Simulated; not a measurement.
# MnO3Ba, PBE +U: a self-consistent calculation at fixed positions

Program: an electronic-structure code (development build), plane waves with its own PAW datasets. The cell is a known structure type with other elements put in, at an estimated volume. It was generated, and needn't be a real material.

## Input

Lengths are in Å, energies in eV and positions fractional. Keys for the starting density, mixing and convergence are left out.

```yaml
crystal:
  lattice:
    - [3.80720038, 0.0, 0.0]
    - [0.0, 3.80720038, 0.0]
    - [0.0, 0.0, 3.80720038]
  atoms:
    - { symbol: Mn, position: [0.0, 0.0, 0.0], spin: 3.0 }
    - { symbol: O, position: [0.5, 0.0, 0.0] }
    - { symbol: O, position: [0.0, 0.5, 0.0] }
    - { symbol: O, position: [0.0, 0.0, 0.5] }
    - { symbol: Ba, position: [0.5, 0.5, 0.5] }
kpoints:
  mp_grid: { grid: [5, 5, 5], shift: [0.5, 0.5, 0.5] }
magnetization:
  spin_polarized: true
scf:
  occupations: { method: fermi_dirac }
hamiltonian:
  pseudopotentials: { kind: paw }
  xc: pbe
  hubbard:
    projectors: all-electron-ortho-atomic
    sites: [{ species: Mn, l: d, u_eff: 3.58 }]
basis:
  ecutwfc: 420
```

## Result

- Free energy: -11551.1168 eV per cell, -2310.2234 eV per atom (its zero depends on the PAW datasets)
- Energy extrapolated to zero smearing: -11551.1041 eV per cell
- Valence electrons: 43
- k-points at the start of the run: 10
- Spin: collinear
- Total spin moment of the cell: about 3.0 μB

Electrons near each atom are the smooth valence density's integral over a sphere (radii in Å: Mn 1.40, O 0.95, Ba 1.40). The spheres may overlap, only waves up to 11 Å⁻¹ are summed, and the values aren't ionic charges. The spin moments are the program's own, from other spheres that don't overlap.

| Atom | Electrons | Spin moment, μB |
|---|---|---|
| Mn 1 | 15.76 | 2.67 |
| O 2 | 5.75 | -0.03 |
| O 3 | 5.75 | -0.03 |
| O 4 | 5.75 | -0.03 |
| Ba 5 | 7.57 | 0.01 |

Eigenvalues of the Hubbard occupation matrices (spin up; spin down):

- Mn 1 3d: 0.53 0.53 0.99 0.99 0.99; 0.15 0.15 0.15 0.29 0.29

Long-wave Fourier components of the smooth valence density, as the integral over the cell of the density times exp(-iG·r), in electrons:

| h k l | d, Å | Re | Im |
|---|---|---|---|
| 0 0 1 | 3.807 | 11.5 | 0.00 |
| 0 1 0 | 3.807 | 11.5 | 0.00 |
| 1 0 0 | 3.807 | 11.5 | 0.00 |
| 0 1 1 | 2.692 | 8.06 | 0.00 |
| 0 1 -1 | 2.692 | 8.06 | 0.00 |
| 1 0 1 | 2.692 | 8.06 | 0.00 |
| 1 0 -1 | 2.692 | 8.06 | 0.00 |
| 1 1 0 | 2.692 | 8.06 | 0.00 |
| 1 -1 0 | 2.692 | 8.06 | 0.00 |
| 1 1 1 | 2.198 | -3.65 | 0.00 |
| 1 1 -1 | 2.198 | -3.65 | 0.00 |
| 1 -1 1 | 2.198 | -3.65 | 0.00 |
| 1 -1 -1 | 2.198 | -3.65 | 0.00 |
| 0 0 2 | 1.904 | 16.2 | 0.00 |

This state isn't known to be the ground state.
